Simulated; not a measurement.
# YSi2Rh2, r2SCAN: a self-consistent calculation at fixed positions

Program: an electronic-structure code (development build), plane waves with its own PAW datasets. The cell is disordered. It was generated, and needn't be a real material.

## Input

Lengths are in Å, energies in eV and positions fractional. Keys for the starting density, mixing and convergence are left out.

```yaml
crystal:
  lattice:
    - [3.921851, -0.556129, -0.124343]
    - [0.63618, 5.421659, 0.897464]
    - [-0.372204, -1.215411, 3.78542]
  atoms:
    - { symbol: "Y", position: [0.386533, 0.515822, 0.101916] }
    - { symbol: Si, position: [0.136161, 0.068248, 0.201606] }
    - { symbol: Si, position: [0.612162, 0.9963, 0.950103] }
    - { symbol: Rh, position: [0.085117, 0.820265, 0.644002] }
    - { symbol: Rh, position: [0.84242, 0.342165, 0.596386] }
kpoints:
  mp_grid: { grid: [5, 4, 5], shift: [0.0, 0.5, 0.0] }
magnetization:
  spin_polarized: false
scf:
  occupations: { method: fermi_dirac, width: 0.0549 }
  lower_state_search: "off"
hamiltonian:
  pseudopotentials: { kind: paw }
  xc: r2scan
basis:
  ecutwfc: 500
```

## Result

- Free energy: -17969.8232 eV per cell, -3593.9646 eV per atom (its zero depends on the PAW datasets)
- Energy extrapolated to zero smearing: -17969.8089 eV per cell
- Valence electrons: 53
- k-points at the start of the run: 50
- Spin: not polarised

Electrons near each atom are the smooth valence density's integral over a sphere (radii in Å: Y 1.40, Si 1.40, Rh 1.40). The spheres may overlap, only waves up to 11 Å⁻¹ are summed, and the values aren't ionic charges.

| Atom | Electrons |
|---|---|
| Y 1 | 9.00 |
| Si 2 | 4.00 |
| Si 3 | 3.79 |
| Rh 4 | 16.54 |
| Rh 5 | 16.34 |

Long-wave Fourier components of the smooth valence density, as its integral over the cell times exp(-iG·r), in electrons:

| h k l | d, Å | Re | Im |
|---|---|---|---|
| 0 1 0 | 5.460 | -4.97 | 0.71 |
| 1 0 0 | 3.947 | 12.8 | -0.53 |
| 0 0 1 | 3.930 | -10.8 | 12.2 |
| 0 1 -1 | 3.460 | 2.37 | -1.16 |
| 1 -1 0 | 3.264 | -8.45 | -6.89 |
| 1 1 0 | 3.137 | 17.6 | -1.25 |
| 0 1 1 | 2.975 | -3.51 | 4.42 |
| 1 0 -1 | 2.911 | -10.2 | -18.0 |
| 0 2 0 | 2.730 | -4.34 | 15.2 |
| 1 0 1 | 2.674 | -15.7 | 5.29 |
| 1 1 -1 | 2.666 | -7.17 | 0.38 |
| 1 -1 1 | 2.542 | 18.7 | 0.07 |
| 1 -1 -1 | 2.482 | 1.49 | 16.0 |
| 0 2 -1 | 2.429 | 20.5 | -2.63 |

This state isn't known to be the ground state.
